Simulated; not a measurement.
# As3Sr4Ca4, PBE: a self-consistent calculation at fixed positions

Program: an electronic-structure code (development build), plane waves with its own PAW datasets. The cell is a crystal's, with a point defect. It was generated, and needn't be a real material.

## Input

Lengths are in Å, energies in eV and positions fractional. Keys for the starting density, mixing and convergence are left out.

```yaml
crystal:
  lattice:
    - [8.159819, -0.073762, 0.111977]
    - [-0.043566, 4.943031, -0.049507]
    - [0.117755, -0.088147, 8.502749]
  atoms:
    - { symbol: As, position: [0.265547, 0.237863, 0.416178] }
    - { symbol: As, position: [0.2159, 0.753932, 0.916481] }
    - { symbol: As, position: [0.794397, 0.289252, 0.089348] }
    - { symbol: Sr, position: [0.018562, 0.248664, 0.703019] }
    - { symbol: Sr, position: [0.509382, 0.798906, 0.212573] }
    - { symbol: Sr, position: [0.510265, 0.209984, 0.806802] }
    - { symbol: Sr, position: [0.991426, 0.749203, 0.278543] }
    - { symbol: Ca, position: [0.152911, 0.198913, 0.062783] }
    - { symbol: Ca, position: [0.357224, 0.790905, 0.590417] }
    - { symbol: Ca, position: [0.631888, 0.272229, 0.430937] }
    - { symbol: Ca, position: [0.850721, 0.764045, 0.884994] }
kpoints:
  mp_grid: { grid: [3, 4, 2], shift: [0.0, 0.5, 0.0] }
magnetization:
  spin_polarized: false
scf:
  occupations: { method: fermi_dirac }
  lower_state_search: "off"
hamiltonian:
  pseudopotentials: { kind: paw }
  xc: pbe
basis:
  ecutwfc: 420
```

## Result

- Free energy: -36017.3512 eV per cell, -3274.3047 eV per atom (its zero depends on the PAW datasets)
- Energy extrapolated to zero smearing: -36017.1879 eV per cell
- Valence electrons: 125
- k-points at the start of the run: 12
- Spin: not polarised

Electrons near each atom are the smooth valence density's integral over a sphere (radii in Å: As 1.40, Sr 1.40, Ca 1.40). The spheres may overlap, only waves up to 11 Å⁻¹ are summed, and the values aren't ionic charges.

| Atom | Electrons |
|---|---|
| As 1 | 14.05 |
| As 2 | 14.13 |
| As 3 | 14.04 |
| Sr 4 | 8.08 |
| Sr 5 | 8.06 |
| Sr 6 | 8.07 |
| Sr 7 | 8.03 |
| Ca 8 | 8.66 |
| Ca 9 | 8.55 |
| Ca 10 | 8.49 |
| Ca 11 | 8.51 |

Long-wave Fourier components of the smooth valence density, as its integral over the cell times exp(-iG·r), in electrons:

| h k l | d, Å | Re | Im |
|---|---|---|---|
| 0 0 1 | 8.499 | 12.3 | -4.49 |
| 1 0 0 | 8.157 | 4.25 | -14.2 |
| 1 0 1 | 5.967 | 23.0 | 11.3 |
| 1 0 -1 | 5.806 | 9.06 | 9.01 |
| 0 1 0 | 4.942 | 6.12 | -12.2 |
| 0 1 -1 | 4.310 | 8.21 | 8.73 |
| 1 -1 0 | 4.260 | -12.5 | -8.79 |
| 0 0 2 | 4.250 | 9.23 | 11.0 |
| 0 1 1 | 4.235 | -8.58 | 12.4 |
| 1 1 0 | 4.194 | 6.16 | -5.99 |
| 2 0 0 | 4.078 | -15.0 | 1.19 |
| 1 -1 1 | 3.857 | -12.3 | -5.40 |
| 1 0 2 | 3.812 | 11.8 | -11.7 |
| 1 1 -1 | 3.766 | 16.2 | -7.50 |

This state isn't known to be the ground state.
